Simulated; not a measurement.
# Mn4O4, r2SCAN: a self-consistent calculation at fixed positions

Program: an electronic-structure code (development build), plane waves with its own PAW datasets. The cell is strained, with displaced atoms. It was generated, and needn't be a real material.

## Input

Lengths are in Å, energies in eV and positions fractional. Keys for the starting density, mixing and convergence are left out.

```yaml
crystal:
  lattice:
    - [-2.215123, 4.396567, 2.218077]
    - [2.199868, -2.178582, 4.381497]
    - [2.189824, 2.182215, 0.006838]
  atoms:
    - { symbol: Mn, position: [0.007031, 0.020193, 0.017138], spin: 4.5 }
    - { symbol: Mn, position: [0.991971, 0.50841, 0.503877], spin: 4.5 }
    - { symbol: Mn, position: [0.488789, 0.752394, 0.7252], spin: -4.5 }
    - { symbol: Mn, position: [0.510163, 0.238231, 0.24836], spin: -4.5 }
    - { symbol: O, position: [0.24032, 0.378633, 0.880819] }
    - { symbol: O, position: [0.250762, 0.870581, 0.372034] }
    - { symbol: O, position: [0.751914, 0.133046, 0.62567] }
    - { symbol: O, position: [0.74453, 0.636927, 0.119745] }
kpoints:
  mp_grid: { grid: [4, 4, 6], shift: [0.0, 0.0, 0.0] }
magnetization:
  spin_polarized: true
scf:
  occupations: { method: fermi_dirac }
hamiltonian:
  pseudopotentials: { kind: paw }
  xc: r2scan
basis:
  ecutwfc: 500
```

## Result

- Free energy: -17894.7306 eV per cell, -2236.8413 eV per atom (its zero depends on the PAW datasets)
- Energy extrapolated to zero smearing: -17894.7305 eV per cell
- Valence electrons: 84
- k-points at the start of the run: 52
- Spin: collinear
- Total spin moment of the cell: about 0.0 μB

Electrons near each atom are the smooth valence density's integral over a sphere (radii in Å: Mn 1.40, O 0.95). The spheres may overlap, only waves up to 11 Å⁻¹ are summed, and the values aren't ionic charges. The spin moments are the program's own, from other spheres that don't overlap.

| Atom | Electrons | Spin moment, μB |
|---|---|---|
| Mn 1 | 14.28 | 4.05 |
| Mn 2 | 14.28 | 4.13 |
| Mn 3 | 14.32 | -4.04 |
| Mn 4 | 14.24 | -4.08 |
| O 5 | 5.73 | 0.02 |
| O 6 | 5.76 | -0.01 |
| O 7 | 5.76 | -0.01 |
| O 8 | 5.73 | 0.00 |

Long-wave Fourier components of the smooth valence density, as its integral over the cell times exp(-iG·r), in electrons:

| h k l | d, Å | Re | Im |
|---|---|---|---|
| 0 1 0 | 5.285 | 0.94 | -0.62 |
| 1 0 0 | 5.098 | 0.22 | 0.00 |
| 1 -1 0 | 4.032 | -2.81 | 0.53 |
| 1 1 0 | 3.389 | 0.34 | -1.99 |
| 0 0 1 | 2.959 | -1.25 | -1.03 |
| 1 0 1 | 2.958 | 2.51 | -1.29 |
| 0 1 1 | 2.645 | 0.19 | -5.12 |
| 0 2 0 | 2.642 | -1.33 | -4.48 |
| 1 -1 1 | 2.632 | 0.92 | -0.51 |
| 2 0 0 | 2.549 | 21.2 | -0.39 |
| 1 1 1 | 2.534 | 20.7 | -0.55 |
| 1 -2 0 | 2.531 | 20.8 | 1.09 |
| 0 1 -1 | 2.523 | 21.1 | -0.91 |
| 2 -1 0 | 2.468 | 3.48 | -0.31 |

This state isn't known to be the ground state.
